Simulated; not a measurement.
# LaSe, PBE: a self-consistent calculation at fixed positions

Program: an electronic-structure code (development build), plane waves with its own PAW datasets. The cell matches entry 1539378 of the Crystallography Open Database, at 0.995 times its volume per atom.

## Input

Lengths are in Å, energies in eV and positions fractional. Keys for the starting density, mixing and convergence are left out.

```yaml
crystal:
  lattice:
    - [0.0, 3.016848, 3.016848]
    - [3.016848, 0.0, 3.016848]
    - [3.016848, 3.016848, 0.0]
  atoms:
    - { symbol: La, position: [0.0, 0.0, 0.0] }
    - { symbol: Se, position: [0.5, 0.5, 0.5] }
kpoints:
  mp_grid: { grid: [5, 5, 5], shift: [0.0, 0.0, 0.0] }
magnetization:
  spin_polarized: false
scf:
  occupations: { method: fermi_dirac }
  lower_state_search: "off"
hamiltonian:
  pseudopotentials: { kind: paw }
  xc: pbe
basis:
  ecutwfc: 420
```

## Result

- Free energy: -11723.1769 eV per cell, -5861.5884 eV per atom (its zero depends on the PAW datasets)
- Energy extrapolated to zero smearing: -11723.1570 eV per cell
- Valence electrons: 27
- k-points at the start of the run: 10
- Spin: not polarised

Electrons near each atom are the smooth valence density's integral over a sphere (radii in Å: La 1.40, Se 1.40). The spheres may overlap, only waves up to 11 Å⁻¹ are summed, and the values aren't ionic charges.

| Atom | Electrons |
|---|---|
| La 1 | 8.25 |
| Se 2 | 15.20 |

Long-wave Fourier components of the smooth valence density, as its integral over the cell times exp(-iG·r), in electrons:

| h k l | d, Å | Re | Im |
|---|---|---|---|
| 0 1 0 | 3.484 | -6.91 | 0.00 |
| 1 0 0 | 3.484 | -6.91 | 0.00 |
| 1 1 1 | 3.484 | -6.91 | 0.00 |
| 0 0 1 | 3.484 | -6.91 | 0.00 |
| 0 1 1 | 3.017 | 15.0 | 0.00 |
| 1 0 1 | 3.017 | 15.0 | 0.00 |
| 1 1 0 | 3.017 | 15.0 | 0.00 |
| 1 2 1 | 2.133 | 10.1 | 0.00 |
| 2 1 1 | 2.133 | 10.1 | 0.00 |
| 0 1 -1 | 2.133 | 10.1 | 0.00 |
| 1 0 -1 | 2.133 | 10.1 | 0.00 |
| 1 1 2 | 2.133 | 10.1 | 0.00 |
| 1 -1 0 | 2.133 | 10.1 | 0.00 |
| 1 2 2 | 1.819 | -6.06 | 0.00 |

This state isn't known to be the ground state.
